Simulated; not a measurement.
# Ge2Zr2Se2, PBE: a self-consistent calculation at fixed positions

Program: an electronic-structure code (development build), plane waves with its own PAW datasets. The cell is disordered. It was generated, and needn't be a real material.

## Input

Lengths are in Å, energies in eV and positions fractional. Keys for the starting density, mixing and convergence are left out.

```yaml
crystal:
  lattice:
    - [4.538261, -0.132181, -0.749626]
    - [-0.336103, 5.21824, -0.715803]
    - [0.329992, 0.746279, 4.903295]
  atoms:
    - { symbol: Ge, position: [0.197915, 0.853398, 0.267749] }
    - { symbol: Ge, position: [0.944912, 0.71239, 0.664764] }
    - { symbol: Zr, position: [0.628906, 0.193428, 0.454485] }
    - { symbol: Zr, position: [0.16947, 0.207933, 0.865098] }
    - { symbol: Se, position: [0.128742, 0.425762, 0.349486] }
    - { symbol: Se, position: [0.464557, 0.773637, 0.776848] }
kpoints:
  mp_grid: { grid: [4, 4, 4], shift: [0.0, 0.0, 0.5] }
magnetization:
  spin_polarized: false
scf:
  occupations: { method: fermi_dirac }
  lower_state_search: "off"
hamiltonian:
  pseudopotentials: { kind: paw }
  xc: pbe
basis:
  ecutwfc: 420
```

## Result

- Free energy: -27894.5332 eV per cell, -4649.0889 eV per atom (its zero depends on the PAW datasets)
- Energy extrapolated to zero smearing: -27894.4578 eV per cell
- Valence electrons: 84
- k-points at the start of the run: 32
- Spin: not polarised

Electrons near each atom are the smooth valence density's integral over a sphere (radii in Å: Ge 1.40, Zr 1.40, Se 1.40). The spheres may overlap, only waves up to 11 Å⁻¹ are summed, and the values aren't ionic charges.

| Atom | Electrons |
|---|---|
| Ge 1 | 13.24 |
| Ge 2 | 13.34 |
| Zr 3 | 10.19 |
| Zr 4 | 10.13 |
| Se 5 | 15.54 |
| Se 6 | 15.25 |

Long-wave Fourier components of the smooth valence density, as its integral over the cell times exp(-iG·r), in electrons:

| h k l | d, Å | Re | Im |
|---|---|---|---|
| 0 1 0 | 5.265 | -0.09 | 11.3 |
| 0 0 1 | 4.946 | -15.7 | 5.01 |
| 1 0 0 | 4.568 | 9.15 | -20.9 |
| 0 1 1 | 3.611 | -7.27 | 3.51 |
| 0 1 -1 | 3.599 | 19.3 | -1.77 |
| 1 -1 0 | 3.574 | -12.2 | 2.20 |
| 1 0 -1 | 3.535 | 6.11 | 4.08 |
| 1 1 0 | 3.339 | -7.88 | -1.08 |
| 1 0 1 | 3.201 | -16.5 | -13.1 |
| 1 -1 -1 | 3.013 | 13.3 | -6.20 |
| 1 1 -1 | 2.862 | -5.24 | -6.87 |
| 1 -1 1 | 2.793 | 6.72 | 14.2 |
| 1 1 1 | 2.682 | 9.94 | -21.6 |
| 0 2 0 | 2.633 | -22.1 | 9.64 |

This state isn't known to be the ground state.
